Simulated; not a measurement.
# YSbNi, a composed functional: a self-consistent calculation at fixed positions

Program: an electronic-structure code (development build), plane waves with its own PAW datasets. The cell is strained, with displaced atoms. It was generated, and needn't be a real material.

## Input

Lengths are in Å, energies in eV and positions fractional. Keys for the starting density, mixing and convergence are left out.

```yaml
crystal:
  lattice:
    - [0.009017, 3.231908, 3.272306]
    - [3.252466, 0.002391, 3.278932]
    - [3.2383, 3.224368, 0.016557]
  atoms:
    - { symbol: "Y", position: [0.480207, 0.506982, 0.498756] }
    - { symbol: Sb, position: [0.001008, 0.006528, 0.00669] }
    - { symbol: Ni, position: [0.255677, 0.237804, 0.255336] }
kpoints:
  mp_grid: { grid: [5, 5, 5], shift: [0.0, 0.0, 0.0] }
magnetization:
  spin_polarized: false
scf:
  occupations: { method: fermi_dirac, width: 0.0437 }
  lower_state_search: "off"
hamiltonian:
  pseudopotentials: { kind: paw }
  xc: { exchange: r2scan, correlation: pbesol }
basis:
  ecutwfc: 500
```

## Result

- Free energy: -16227.5492 eV per cell, -5409.1831 eV per atom (its zero depends on the PAW datasets)
- Energy extrapolated to zero smearing: -16227.5488 eV per cell
- Valence electrons: 44
- k-points at the start of the run: 63
- Spin: not polarised

Electrons near each atom are the smooth valence density's integral over a sphere (radii in Å: Y 1.40, Sb 1.40, Ni 1.38). The spheres may overlap, only waves up to 11 Å⁻¹ are summed, and the values aren't ionic charges.

| Atom | Electrons |
|---|---|
| Y 1 | 8.90 |
| Sb 2 | 13.21 |
| Ni 3 | 17.61 |

Long-wave Fourier components of the smooth valence density, as the integral over the cell of the density times exp(-iG·r), in electrons:

| h k l | d, Å | Re | Im |
|---|---|---|---|
| 1 1 1 | 3.758 | 3.85 | 13.5 |
| 0 1 0 | 3.754 | 5.13 | -15.1 |
| 1 0 0 | 3.744 | 3.46 | -15.9 |
| 0 0 1 | 3.732 | 3.44 | -15.5 |
| 1 1 0 | 3.267 | 1.02 | -0.57 |
| 0 1 1 | 3.241 | 0.95 | -1.61 |
| 1 0 1 | 3.227 | 0.91 | 1.27 |
| 1 2 1 | 2.309 | 22.1 | 0.26 |
| 2 1 1 | 2.299 | 22.0 | -0.21 |
| 1 0 -1 | 2.293 | 22.1 | 0.64 |
| 0 1 -1 | 2.292 | 22.0 | 1.11 |
| 1 -1 0 | 2.288 | 21.9 | -0.47 |
| 1 1 2 | 2.285 | 21.9 | -0.84 |
| 2 2 1 | 1.972 | 3.43 | -11.5 |

This state isn't known to be the ground state. Spin polarisation was switched off, and a magnetic state may lie much lower.
